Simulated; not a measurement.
# Al2O2Cl2Tl3Mg3, a composed functional: a self-consistent calculation at fixed positions

Program: an electronic-structure code (development build), plane waves with its own PAW datasets. The cell is a stack of two films. It was generated, and needn't be a real material.

## Input

Lengths are in Å, energies in eV and positions fractional. Keys for the starting density, mixing and convergence are left out.

```yaml
crystal:
  lattice:
    - [3.684132, 0.001536, -0.000656]
    - [-0.001539, -3.690994, -0.001615]
    - [-0.003498, 0.008606, 19.679692]
  atoms:
    - { symbol: Al, position: [0.16668, 0.001736, 0.101429] }
    - { symbol: Al, position: [0.639413, 0.46473, 0.04606] }
    - { symbol: O, position: [0.614534, 0.928606, 0.052292] }
    - { symbol: O, position: [0.178272, 0.482976, 0.099007] }
    - { symbol: Cl, position: [0.696137, 0.980047, 0.182459] }
    - { symbol: Cl, position: [0.129301, 0.547849, 0.361605] }
    - { symbol: Tl, position: [0.871333, 0.991271, 0.542951] }
    - { symbol: Tl, position: [0.887544, 0.965898, 0.746889] }
    - { symbol: Tl, position: [0.872248, 0.905756, 0.932359] }
    - { symbol: Mg, position: [0.429805, 0.432798, 0.459091] }
    - { symbol: Mg, position: [0.39771, 0.380698, 0.639995] }
    - { symbol: Mg, position: [0.374564, 0.492433, 0.827448] }
kpoints:
  mp_grid: { grid: [5, 5, 1], shift: [0.0, 0.5, 0.0] }
magnetization:
  spin_polarized: false
scf:
  occupations: { method: fermi_dirac, width: 0.0174 }
  lower_state_search: "off"
hamiltonian:
  pseudopotentials: { kind: paw }
  xc: { exchange: rpbe, correlation: lyp }
basis:
  ecutwfc: 420
```

## Result

- Free energy: -44510.7298 eV per cell, -3709.2275 eV per atom (its zero depends on the PAW datasets)
- Energy extrapolated to zero smearing: -44510.7270 eV per cell
- Valence electrons: 101
- k-points at the start of the run: 13
- Spin: not polarised

Electrons near each atom are the smooth valence density's integral over a sphere (radii in Å: Al 1.40, O 0.95, Cl 1.28, Tl 1.40, Mg 1.40). The spheres may overlap, only waves up to 11 Å⁻¹ are summed, and the values aren't ionic charges.

| Atom | Electrons |
|---|---|
| Al 1 | 3.15 |
| Al 2 | 3.07 |
| O 3 | 5.91 |
| O 4 | 5.85 |
| Cl 5 | 6.28 |
| Cl 6 | 6.21 |
| Tl 7 | 11.38 |
| Tl 8 | 11.37 |
| Tl 9 | 11.34 |
| Mg 10 | 8.94 |
| Mg 11 | 8.77 |
| Mg 12 | 8.82 |

Long-wave Fourier components of the smooth valence density, as its integral over the cell times exp(-iG·r), in electrons:

| h k l | d, Å | Re | Im |
|---|---|---|---|
| 0 0 1 | 19.680 | 1.76 | 15.7 |
| 0 0 2 | 9.840 | 11.2 | -5.58 |
| 0 0 3 | 6.560 | -9.58 | -10.0 |
| 0 0 4 | 4.920 | -2.52 | -2.80 |
| 0 0 5 | 3.936 | -2.62 | 4.87 |
| 0 1 0 | 3.691 | 2.83 | 1.45 |
| 1 0 0 | 3.684 | -0.55 | 4.02 |
| 0 1 -1 | 3.628 | 7.80 | 6.37 |
| 0 1 1 | 3.627 | 11.0 | 15.0 |
| 1 0 -1 | 3.622 | 5.48 | 5.09 |
| 1 0 1 | 3.621 | 0.62 | 7.82 |
| 0 1 -2 | 3.457 | 8.48 | 9.99 |
| 0 1 2 | 3.455 | -4.35 | -8.17 |
| 1 0 -2 | 3.451 | -5.53 | 0.51 |

This state isn't known to be the ground state.
